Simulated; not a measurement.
# Rb2CrF6, r2SCAN: a self-consistent calculation at fixed positions

Program: an electronic-structure code (development build), plane waves with its own PAW datasets. The cell is a crystal's, with a point defect. It was generated, and needn't be a real material.

## Input

Lengths are in Å, energies in eV and positions fractional. Keys for the starting density, mixing and convergence are left out.

```yaml
crystal:
  lattice:
    - [0.002873, 4.350663, 4.359876]
    - [4.361651, -0.00093, 4.363679]
    - [4.358163, 4.350978, 0.002558]
  atoms:
    - { symbol: Rb, position: [0.256397, 0.231646, 0.265172] }
    - { symbol: Rb, position: [0.741619, 0.746742, 0.760827] }
    - { symbol: Cr, position: [0.982963, 0.003327, 0.008947] }
    - { symbol: F, position: [0.759175, 0.240406, 0.196753] }
    - { symbol: F, position: [0.23683, 0.782, 0.220165] }
    - { symbol: F, position: [0.227124, 0.790279, 0.765667] }
    - { symbol: F, position: [0.791959, 0.229264, 0.762127] }
    - { symbol: F, position: [0.207717, 0.23882, 0.788041] }
    - { symbol: F, position: [0.757021, 0.775206, 0.242448] }
kpoints:
  mp_grid: { grid: [4, 4, 4], shift: [0.0, 0.0, 0.0] }
magnetization:
  spin_polarized: false
scf:
  occupations: { method: fermi_dirac }
  lower_state_search: "off"
hamiltonian:
  pseudopotentials: { kind: paw }
  xc: r2scan
basis:
  ecutwfc: 500
```

## Result

- Free energy: -14804.2860 eV per cell, -1644.9207 eV per atom (its zero depends on the PAW datasets)
- Energy extrapolated to zero smearing: -14804.0975 eV per cell
- Valence electrons: 74
- k-points at the start of the run: 36
- Spin: not polarised

Electrons near each atom are the smooth valence density's integral over a sphere (radii in Å: Rb 1.40, Cr 1.40, F 0.96). The spheres may overlap, only waves up to 11 Å⁻¹ are summed, and the values aren't ionic charges.

| Atom | Electrons |
|---|---|
| Rb 1 | 7.45 |
| Rb 2 | 7.45 |
| Cr 3 | 13.80 |
| F 4 | 6.70 |
| F 5 | 6.66 |
| F 6 | 6.67 |
| F 7 | 6.68 |
| F 8 | 6.67 |
| F 9 | 6.66 |

Long-wave Fourier components of the smooth valence density, as the integral over the cell of the density times exp(-iG·r), in electrons:

| h k l | d, Å | Re | Im |
|---|---|---|---|
| 0 1 0 | 5.034 | 17.7 | -0.50 |
| 1 1 1 | 5.032 | 18.5 | 0.38 |
| 0 0 1 | 5.029 | 17.6 | -0.34 |
| 1 0 0 | 5.028 | 16.3 | 1.20 |
| 1 1 0 | 4.361 | 12.0 | -3.03 |
| 0 1 1 | 4.359 | 12.4 | -2.44 |
| 1 0 1 | 4.351 | 12.0 | 4.08 |
| 1 2 1 | 3.085 | 8.03 | 0.54 |
| 0 1 -1 | 3.080 | 7.25 | -0.36 |
| 1 0 -1 | 3.080 | 7.75 | -0.77 |
| 2 1 1 | 3.080 | 7.52 | 3.25 |
| 1 -1 0 | 3.080 | 7.59 | 1.46 |
| 1 1 2 | 3.079 | 8.50 | -4.03 |
| 1 2 0 | 2.630 | 7.84 | -0.17 |

This state isn't known to be the ground state. Spin polarisation was switched off, and a magnetic state may lie much lower.
